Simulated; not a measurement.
# La2Ru2Si4, a composed functional: a self-consistent calculation at fixed positions

Program: an electronic-structure code (development build), plane waves with its own PAW datasets. The cell is a known structure type with other elements put in, at an estimated volume. It was generated, and needn't be a real material.

## Input

Lengths are in Å, energies in eV and positions fractional. Keys for the starting density, mixing and convergence are left out.

```yaml
crystal:
  lattice:
    - [4.31862587, 0.0, 0.0]
    - [2.15931243, -8.41870142, 0.0]
    - [0.0, 0.0, -4.26826861]
  atoms:
    - { symbol: La, position: [0.107, 0.786, 0.75] }
    - { symbol: La, position: [0.893, 0.214, 0.25] }
    - { symbol: Ru, position: [0.316, 0.368, 0.75] }
    - { symbol: Ru, position: [0.684, 0.632, 0.25] }
    - { symbol: Si, position: [0.749, 0.502, 0.75] }
    - { symbol: Si, position: [0.251, 0.498, 0.25] }
    - { symbol: Si, position: [0.457, 0.086, 0.75] }
    - { symbol: Si, position: [0.543, 0.914, 0.25] }
kpoints:
  mp_grid: { grid: [4, 2, 4], shift: [0.5, 0.5, 0.0] }
magnetization:
  spin_polarized: false
scf:
  occupations: { method: gaussian, width: 0.1017 }
  lower_state_search: "off"
hamiltonian:
  pseudopotentials: { kind: paw }
  xc:
    exchange: { pbe: { weight: 1.0, kappa: 0.747, mu: 0.2296 } }
    correlation: { pbe: { weight: 1.0, beta: 0.0626 } }
basis:
  ecutwfc: 420
```

## Result

- Free energy: -26848.2549 eV per cell, -3356.0319 eV per atom (its zero depends on the PAW datasets)
- Energy extrapolated to zero smearing: -26848.2354 eV per cell
- Valence electrons: 70
- k-points at the start of the run: 12
- Spin: not polarised

Electrons near each atom are the smooth valence density's integral over a sphere (radii in Å: La 1.40, Ru 1.40, Si 1.40). The spheres may overlap, only waves up to 11 Å⁻¹ are summed, and the values aren't ionic charges.

| Atom | Electrons |
|---|---|
| La 1 | 8.24 |
| La 2 | 8.24 |
| Ru 3 | 15.52 |
| Ru 4 | 15.52 |
| Si 5 | 3.76 |
| Si 6 | 3.76 |
| Si 7 | 3.41 |
| Si 8 | 3.41 |

Long-wave Fourier components of the smooth valence density, as the integral over the cell of the density times exp(-iG·r), in electrons:

| h k l | d, Å | Re | Im |
|---|---|---|---|
| 0 1 0 | 8.419 | -16.9 | 0.00 |
| 0 2 0 | 4.209 | -7.39 | 0.00 |
| 1 0 0 | 4.183 | -4.12 | 0.00 |
| 1 1 0 | 4.183 | -4.12 | 0.00 |
| 0 1 1 | 3.807 | 8.10 | 0.00 |
| 0 1 -1 | 3.807 | -8.10 | 0.00 |
| 1 2 0 | 3.423 | 14.3 | 0.00 |
| 1 -1 0 | 3.423 | 14.3 | 0.00 |
| 0 2 1 | 2.997 | -20.8 | 0.00 |
| 0 2 -1 | 2.997 | 20.8 | 0.00 |
| 1 0 1 | 2.988 | 21.0 | 0.00 |
| 1 0 -1 | 2.988 | -21.0 | 0.00 |
| 1 1 1 | 2.988 | -21.0 | 0.00 |
| 1 1 -1 | 2.988 | 21.0 | 0.00 |

This state isn't known to be the ground state.
